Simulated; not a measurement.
# Cs2Gd2Hg2Se6, PBE: a self-consistent calculation at fixed positions

Program: an electronic-structure code (development build), plane waves with its own PAW datasets. The cell is a slab in vacuum. It was generated, and needn't be a real material.

## Input

Lengths are in Å, energies in eV and positions fractional. Keys for the starting density, mixing and convergence are left out.

```yaml
crystal:
  lattice:
    - [4.198929, 0.0, 0.0]
    - [-1.874825, -7.732765, 0.0]
    - [0.0, 0.0, 25.61719777]
  atoms:
    - { symbol: Cs, position: [0.222477, 0.492228, 0.53932044] }
    - { symbol: Cs, position: [0.730036, 0.476837, 0.33346876] }
    - { symbol: Gd, position: [0.946488, 0.982585, 0.64757286] }
    - { symbol: Gd, position: [0.983385, 0.999376, 0.43931444] }
    - { symbol: Hg, position: [0.516819, 0.076284, 0.54380858] }
    - { symbol: Hg, position: [0.4656, 0.910648, 0.33180835] }
    - { symbol: Se, position: [0.592407, 0.225943, 0.62695563] }
    - { symbol: Se, position: [0.376997, 0.744534, 0.41683453] }
    - { symbol: Se, position: [0.363423, 0.728882, 0.66819166] }
    - { symbol: Se, position: [0.608437, 0.242527, 0.45695578] }
    - { symbol: Se, position: [0.904193, 0.868138, 0.54392382] }
    - { symbol: Se, position: [0.057257, 0.115775, 0.33525383] }
kpoints:
  mp_grid: { grid: [5, 3, 1], shift: [0.5, 0.5, 0.0] }
magnetization:
  spin_polarized: false
scf:
  occupations: { method: fermi_dirac, width: 0.0456 }
  lower_state_search: "off"
hamiltonian:
  pseudopotentials: { kind: paw }
  xc: pbe
efield:
  axis: 3
  dipole_correction: true
basis:
  ecutwfc: 420
```

## Result

- Free energy: -90444.1019 eV per cell, -7537.0085 eV per atom (its zero depends on the PAW datasets)
- Energy extrapolated to zero smearing: -90443.9656 eV per cell
- Valence electrons: 190
- k-points at the start of the run: 8
- Spin: not polarised

Electrons near each atom are the smooth valence density's integral over a sphere (radii in Å: Cs 1.40, Gd 1.40, Hg 1.40, Se 1.40). The spheres may overlap, only waves up to 11 Å⁻¹ are summed, and the values aren't ionic charges.

| Atom | Electrons |
|---|---|
| Cs 1 | 6.71 |
| Cs 2 | 6.69 |
| Gd 3 | 15.82 |
| Gd 4 | 15.86 |
| Hg 5 | 18.82 |
| Hg 6 | 18.65 |
| Se 7 | 15.14 |
| Se 8 | 15.07 |
| Se 9 | 14.87 |
| Se 10 | 15.11 |
| Se 11 | 15.14 |
| Se 12 | 15.06 |

Long-wave Fourier components of the smooth valence density, as its integral over the cell times exp(-iG·r), in electrons:

| h k l | d, Å | Re | Im |
|---|---|---|---|
| 0 0 1 | 25.617 | -141 | -6.00 |
| 0 0 2 | 12.809 | 36.0 | 3.21 |
| 0 0 3 | 8.539 | 37.4 | 4.45 |
| 0 1 0 | 7.733 | 71.4 | 2.95 |
| 0 1 1 | 7.403 | -55.3 | -3.03 |
| 0 1 -1 | 7.403 | -51.3 | 7.05 |
| 0 1 2 | 6.620 | 11.4 | -8.99 |
| 0 1 -2 | 6.620 | 17.5 | -12.6 |
| 0 0 4 | 6.404 | -35.6 | -5.34 |
| 0 1 3 | 5.732 | 24.9 | 20.0 |
| 0 1 -3 | 5.732 | 2.45 | 5.06 |
| 0 0 5 | 5.123 | -9.34 | -3.63 |
| 0 1 4 | 4.932 | -24.2 | -17.5 |
| 0 1 -4 | 4.932 | -2.77 | 7.08 |

This state isn't known to be the ground state.
